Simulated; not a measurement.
# Rb2Na2S2, Hartree-Fock: a self-consistent calculation at fixed positions

Program: an electronic-structure code (development build), plane waves with its own PAW datasets. The cell is strained, with displaced atoms. It was generated, and needn't be a real material.

## Input

Lengths are in Å, energies in eV and positions fractional. Keys for the starting density, mixing and convergence are left out.

```yaml
crystal:
  lattice:
    - [4.722829, -0.037712, 0.058255]
    - [-0.037712, 4.826707, -0.002821]
    - [0.093772, -0.00454, 7.622309]
  atoms:
    - { symbol: Rb, position: [0.986527, 0.515772, 0.652151] }
    - { symbol: Rb, position: [0.431492, 0.033861, 0.337333] }
    - { symbol: Na, position: [0.955171, 0.881888, 0.035702] }
    - { symbol: Na, position: [0.466014, 0.537351, 0.98604] }
    - { symbol: S, position: [0.021273, 0.490499, 0.182428] }
    - { symbol: S, position: [0.520037, 0.98914, 0.798427] }
kpoints:
  mp_grid: { grid: [3, 2, 2], shift: [0, 0, 0] }
magnetization:
  spin_polarized: false
scf:
  occupations: { method: fermi_dirac, width: 0.047 }
hamiltonian:
  pseudopotentials: { kind: paw }
  xc: hf
basis:
  ecutwfc: 420
```

## Result

The hybrid ran on the mesh above. Its free energy and density were then corrected to a 4×4×3 mesh, by adding the change that a PBE run showed between the two meshes.

- Free energy: -11190.9678 eV per cell, -1865.1613 eV per atom (its zero depends on the PAW datasets)
- Valence electrons: 48
- k-points at the start of the run: 8
- Spin: not polarised

Electrons near each atom are the smooth valence density's integral over a sphere (radii in Å: Rb 1.40, Na 1.40, S 1.32). The spheres may overlap, only waves up to 11 Å⁻¹ are summed, and the values aren't ionic charges.

| Atom | Electrons |
|---|---|
| Rb 1 | 7.45 |
| Rb 2 | 7.46 |
| Na 3 | 8.54 |
| Na 4 | 8.39 |
| S 5 | 5.42 |
| S 6 | 5.32 |

Long-wave Fourier components of the smooth valence density, as the integral over the cell of the density times exp(-iG·r), in electrons:

| h k l | d, Å | Re | Im |
|---|---|---|---|
| 0 0 1 | 7.621 | 12.1 | -1.11 |
| 0 1 0 | 4.826 | -1.94 | 6.33 |
| 1 0 0 | 4.721 | 0.43 | -1.61 |
| 0 1 -1 | 4.079 | -0.95 | 10.1 |
| 0 1 1 | 4.076 | -2.97 | 3.54 |
| 1 0 1 | 4.059 | -3.19 | 0.33 |
| 1 0 -1 | 3.970 | 2.38 | 2.23 |
| 0 0 2 | 3.810 | 3.59 | -2.86 |
| 1 -1 0 | 3.402 | -2.65 | -2.53 |
| 1 1 0 | 3.349 | -5.34 | 5.26 |
| 1 -1 1 | 3.128 | 11.8 | 0.83 |
| 1 -1 -1 | 3.085 | 16.8 | 3.59 |
| 1 1 1 | 3.085 | 13.4 | 5.87 |
| 1 1 -1 | 3.047 | 12.3 | 6.23 |

This state isn't known to be the ground state.
